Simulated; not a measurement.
# Tl2F6SrHf, r2SCAN: a self-consistent calculation at fixed positions

Program: an electronic-structure code (development build), plane waves with its own PAW datasets. The cell is a known structure type with other elements put in, at an estimated volume. It was generated, and needn't be a real material.

## Input

Lengths are in Å, energies in eV and positions fractional. Keys for the starting density, mixing and convergence are left out.

```yaml
crystal:
  lattice:
    - [0.0, 4.476079, 4.476079]
    - [4.476079, 0.0, 4.476079]
    - [4.476079, 4.476079, 0.0]
  atoms:
    - { symbol: Tl, position: [0.25, 0.25, 0.25] }
    - { symbol: Tl, position: [0.75, 0.75, 0.75] }
    - { symbol: F, position: [0.765, 0.235, 0.235] }
    - { symbol: F, position: [0.235, 0.765, 0.235] }
    - { symbol: F, position: [0.235, 0.765, 0.765] }
    - { symbol: F, position: [0.765, 0.235, 0.765] }
    - { symbol: F, position: [0.235, 0.235, 0.765] }
    - { symbol: F, position: [0.765, 0.765, 0.235] }
    - { symbol: Sr, position: [0.5, 0.5, 0.5] }
    - { symbol: Hf, position: [0.0, 0.0, 0.0] }
kpoints:
  mp_grid: { grid: [4, 4, 4], shift: [0.0, 0.0, 0.0] }
magnetization:
  spin_polarized: false
scf:
  occupations: { method: gaussian, width: 0.0111 }
  lower_state_search: "off"
hamiltonian:
  pseudopotentials: { kind: paw }
  xc: r2scan
basis:
  ecutwfc: 500
```

## Result

- Free energy: -47075.3036 eV per cell, -4707.5304 eV per atom (its zero depends on the PAW datasets)
- Energy extrapolated to zero smearing: -47075.3025 eV per cell
- Valence electrons: 104
- k-points at the start of the run: 8
- Spin: not polarised

Electrons near each atom are the smooth valence density's integral over a sphere (radii in Å: Tl 1.40, F 0.96, Sr 1.40, Hf 1.40). The spheres may overlap, only waves up to 11 Å⁻¹ are summed, and the values aren't ionic charges.

| Atom | Electrons |
|---|---|
| Tl 1 | 11.20 |
| Tl 2 | 11.20 |
| F 3 | 6.75 |
| F 4 | 6.75 |
| F 5 | 6.75 |
| F 6 | 6.75 |
| F 7 | 6.75 |
| F 8 | 6.75 |
| Sr 9 | 8.11 |
| Hf 10 | 23.94 |

Long-wave Fourier components of the smooth valence density, as its integral over the cell times exp(-iG·r), in electrons:

| h k l | d, Å | Re | Im |
|---|---|---|---|
| 0 0 1 | 5.168 | 18.3 | 0.00 |
| 0 1 0 | 5.168 | 18.3 | 0.00 |
| 1 0 0 | 5.168 | 18.3 | 0.00 |
| 1 1 1 | 5.168 | 18.3 | 0.00 |
| 0 1 1 | 4.476 | 21.3 | 0.00 |
| 1 0 1 | 4.476 | 21.3 | 0.00 |
| 1 1 0 | 4.476 | 21.3 | 0.00 |
| 1 2 1 | 3.165 | 26.5 | 0.00 |
| 2 1 1 | 3.165 | 26.5 | 0.00 |
| 0 1 -1 | 3.165 | 26.5 | 0.00 |
| 1 0 -1 | 3.165 | 26.5 | 0.00 |
| 1 1 2 | 3.165 | 26.5 | 0.00 |
| 1 -1 0 | 3.165 | 26.5 | 0.00 |
| 0 1 2 | 2.699 | 11.0 | 0.00 |

This state isn't known to be the ground state.
